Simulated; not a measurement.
# CoO3Ca2, HSE06: a self-consistent calculation at fixed positions

Program: an electronic-structure code (development build), plane waves with its own PAW datasets. The cell is strained, with displaced atoms. It was generated, and needn't be a real material.

## Input

Lengths are in Å, energies in eV and positions fractional. Keys for the starting density, mixing and convergence are left out.

```yaml
crystal:
  lattice:
    - [2.309313, 2.262183, -0.049883]
    - [2.319371, -2.27285, -0.027453]
    - [1.641923, 0.049434, -10.551841]
  atoms:
    - { symbol: Co, position: [0.741668, 0.650001, 0.498081], spin: 3.0 }
    - { symbol: O, position: [0.117651, 0.18344, 0.513261] }
    - { symbol: O, position: [0.842264, 0.80148, 0.336193] }
    - { symbol: Ca, position: [0.306116, 0.355625, 0.276898] }
    - { symbol: Ca, position: [0.174125, 0.19906, 0.733009] }
    - { symbol: O, position: [0.753675, 0.703494, 0.672132] }
kpoints:
  mp_grid: { grid: [3, 3, 1], shift: [0, 0, 0] }
magnetization:
  spin_polarized: true
scf:
  occupations: { method: fermi_dirac }
hamiltonian:
  pseudopotentials: { kind: paw }
  xc: hse06
basis:
  ecutwfc: 420
```

## Result

The hybrid ran on the mesh above. Its free energy and density were then corrected to a 6×6×2 mesh, by adding the change that a PBE run showed between the two meshes.

- Free energy: -10464.1339 eV per cell, -1744.0223 eV per atom (its zero depends on the PAW datasets)
- Valence electrons: 55
- k-points at the start of the run: 5
- Spin: collinear
- Total spin moment of the cell: about 2.8 μB

Electrons near each atom are the smooth valence density's integral over a sphere (radii in Å: Co 1.39, O 0.95, Ca 1.40). The spheres may overlap, only waves up to 11 Å⁻¹ are summed, and the values aren't ionic charges. The spin moments are the program's own, from other spheres that don't overlap.

| Atom | Electrons | Spin moment, μB |
|---|---|---|
| Co 1 | 17.20 | 2.63 |
| O 2 | 5.67 | 0.30 |
| O 3 | 5.82 | 0.12 |
| Ca 4 | 8.61 | -0.01 |
| Ca 5 | 8.62 | 0.00 |
| O 6 | 5.74 | 0.09 |

Long-wave Fourier components of the smooth valence density, as its integral over the cell times exp(-iG·r), in electrons:

| h k l | d, Å | Re | Im |
|---|---|---|---|
| 0 0 1 | 10.523 | -30.8 | 0.56 |
| 0 0 2 | 5.261 | -0.25 | 0.60 |
| 0 0 3 | 3.507 | -2.70 | -0.65 |
| 0 1 0 | 3.226 | -7.26 | 4.78 |
| 1 0 0 | 3.206 | 6.26 | 7.48 |
| 0 1 1 | 3.187 | 7.18 | -5.85 |
| 1 0 1 | 3.182 | -4.80 | -9.42 |
| 0 1 -1 | 2.991 | 4.43 | -11.7 |
| 1 0 -1 | 2.964 | -3.40 | -14.5 |
| 1 0 2 | 2.907 | 1.03 | 14.8 |
| 0 1 2 | 2.900 | -4.59 | 10.8 |
| 0 0 4 | 2.631 | 20.3 | -1.44 |
| 0 1 -2 | 2.621 | -2.98 | 9.53 |
| 1 0 -2 | 2.596 | 0.41 | 13.1 |

This state isn't known to be the ground state. A hybrid can settle in a wrong state on a partly filled d or f shell, so these values are doubtful.
